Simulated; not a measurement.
# GeBa2N4, LDA: a self-consistent calculation at fixed positions

Program: an electronic-structure code (development build), plane waves with its own PAW datasets. The cell is a slab in vacuum. It was generated, and needn't be a real material.

## Input

Lengths are in Å, energies in eV and positions fractional. Keys for the starting density, mixing and convergence are left out.

```yaml
crystal:
  lattice:
    - [3.944612, 0.0, 0.0]
    - [-0.223217, 4.146648, 0.0]
    - [0.0, 0.0, 19.12510188]
  atoms:
    - { symbol: Ge, position: [0.22748, 0.199319, 0.50274908] }
    - { symbol: Ba, position: [0.744055, 0.680613, 0.60772903] }
    - { symbol: Ba, position: [0.731982, 0.755504, 0.40287166] }
    - { symbol: "N", position: [0.215005, 0.738183, 0.50821912] }
    - { symbol: "N", position: [0.742482, 0.195926, 0.51241498] }
    - { symbol: "N", position: [0.246005, 0.249988, 0.386383] }
    - { symbol: "N", position: [0.188291, 0.222026, 0.61361701] }
kpoints:
  mp_grid: { grid: [5, 4, 1], shift: [0.5, 0.5, 0.0] }
magnetization:
  spin_polarized: false
scf:
  occupations: { method: fermi_dirac }
hamiltonian:
  pseudopotentials: { kind: paw }
  xc: lda
basis:
  ecutwfc: 420
```

## Result

- Free energy: -17267.0988 eV per cell, -2466.7284 eV per atom (its zero depends on the PAW datasets)
- Energy extrapolated to zero smearing: -17266.9521 eV per cell
- Valence electrons: 54
- k-points at the start of the run: 10
- Spin: not polarised

Electrons near each atom are the smooth valence density's integral over a sphere (radii in Å: Ge 1.40, Ba 1.40, N 1.02). The spheres may overlap, only waves up to 11 Å⁻¹ are summed, and the values aren't ionic charges.

| Atom | Electrons |
|---|---|
| Ge 1 | 13.66 |
| Ba 2 | 7.44 |
| Ba 3 | 7.42 |
| N 4 | 4.68 |
| N 5 | 4.70 |
| N 6 | 4.45 |
| N 7 | 4.48 |

Long-wave Fourier components of the smooth valence density, as its integral over the cell times exp(-iG·r), in electrons:

| h k l | d, Å | Re | Im |
|---|---|---|---|
| 0 0 1 | 19.125 | -46.8 | 1.38 |
| 0 0 2 | 9.563 | 29.4 | -2.06 |
| 0 0 3 | 6.375 | -11.3 | 1.95 |
| 0 0 4 | 4.781 | 0.99 | -1.63 |
| 0 1 0 | 4.147 | 3.16 | -8.27 |
| 0 1 1 | 4.053 | -3.21 | 7.39 |
| 0 1 -1 | 4.053 | -3.65 | 9.12 |
| 1 0 0 | 3.939 | 3.11 | -8.35 |
| 1 0 1 | 3.858 | -3.25 | 9.67 |
| 1 0 -1 | 3.858 | -2.39 | 7.23 |
| 0 0 5 | 3.825 | -1.00 | 1.76 |
| 0 1 2 | 3.804 | 3.37 | -7.00 |
| 0 1 -2 | 3.804 | 4.72 | -9.42 |
| 1 0 2 | 3.642 | 2.49 | -10.5 |

This state isn't known to be the ground state.
